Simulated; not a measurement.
# Cu2Si2Sr, PBE: a self-consistent calculation at fixed positions

Program: an electronic-structure code (development build), plane waves with its own PAW datasets. The cell matches entry 7222656 of the Crystallography Open Database, at 1.028 times its volume per atom.

## Input

Lengths are in Å, energies in eV and positions fractional. Keys for the starting density, mixing and convergence are left out.

```yaml
crystal:
  lattice:
    - [0.0, 4.238424, 0.0]
    - [4.238424, 0.0, 0.0]
    - [2.119212, 2.119212, -5.045742]
  atoms:
    - { symbol: Cu, position: [0.75, 0.25, 0.5] }
    - { symbol: Cu, position: [0.25, 0.75, 0.5] }
    - { symbol: Si, position: [0.379, 0.379, 0.242] }
    - { symbol: Si, position: [0.621, 0.621, 0.758] }
    - { symbol: Sr, position: [0.0, 0.0, 0.0] }
kpoints:
  mp_grid: { grid: [5, 5, 4], shift: [0.0, 0.0, 0.0] }
magnetization:
  spin_polarized: false
scf:
  occupations: { method: fermi_dirac }
  lower_state_search: "off"
hamiltonian:
  pseudopotentials: { kind: paw }
  xc: pbe
basis:
  ecutwfc: 420
```

## Result

- Free energy: -18067.9588 eV per cell, -3613.5918 eV per atom (its zero depends on the PAW datasets)
- Energy extrapolated to zero smearing: -18067.9239 eV per cell
- Valence electrons: 56
- k-points at the start of the run: 33
- Spin: not polarised

Electrons near each atom are the smooth valence density's integral over a sphere (radii in Å: Cu 1.40, Si 1.40, Sr 1.40). The spheres may overlap, only waves up to 11 Å⁻¹ are summed, and the values aren't ionic charges.

| Atom | Electrons |
|---|---|
| Cu 1 | 18.62 |
| Cu 2 | 18.62 |
| Si 3 | 3.44 |
| Si 4 | 3.44 |
| Sr 5 | 8.12 |

Long-wave Fourier components of the smooth valence density, as its integral over the cell times exp(-iG·r), in electrons:

| h k l | d, Å | Re | Im |
|---|---|---|---|
| 0 0 1 | 5.046 | -26.7 | 0.00 |
| 0 1 0 | 3.908 | 3.28 | 0.00 |
| 0 1 1 | 3.908 | 3.29 | 0.00 |
| 1 0 0 | 3.908 | 3.28 | 0.00 |
| 1 0 1 | 3.908 | 3.29 | 0.00 |
| 1 1 1 | 2.997 | -22.4 | 0.00 |
| 1 -1 0 | 2.997 | -22.4 | 0.00 |
| 0 1 2 | 2.635 | 4.74 | 0.00 |
| 0 1 -1 | 2.635 | 4.74 | 0.00 |
| 1 0 2 | 2.635 | 4.74 | 0.00 |
| 1 0 -1 | 2.635 | 4.74 | 0.00 |
| 1 1 0 | 2.577 | 30.8 | 0.00 |
| 1 1 2 | 2.577 | 30.7 | 0.00 |
| 1 -1 1 | 2.577 | 30.7 | 0.00 |

This state isn't known to be the ground state.
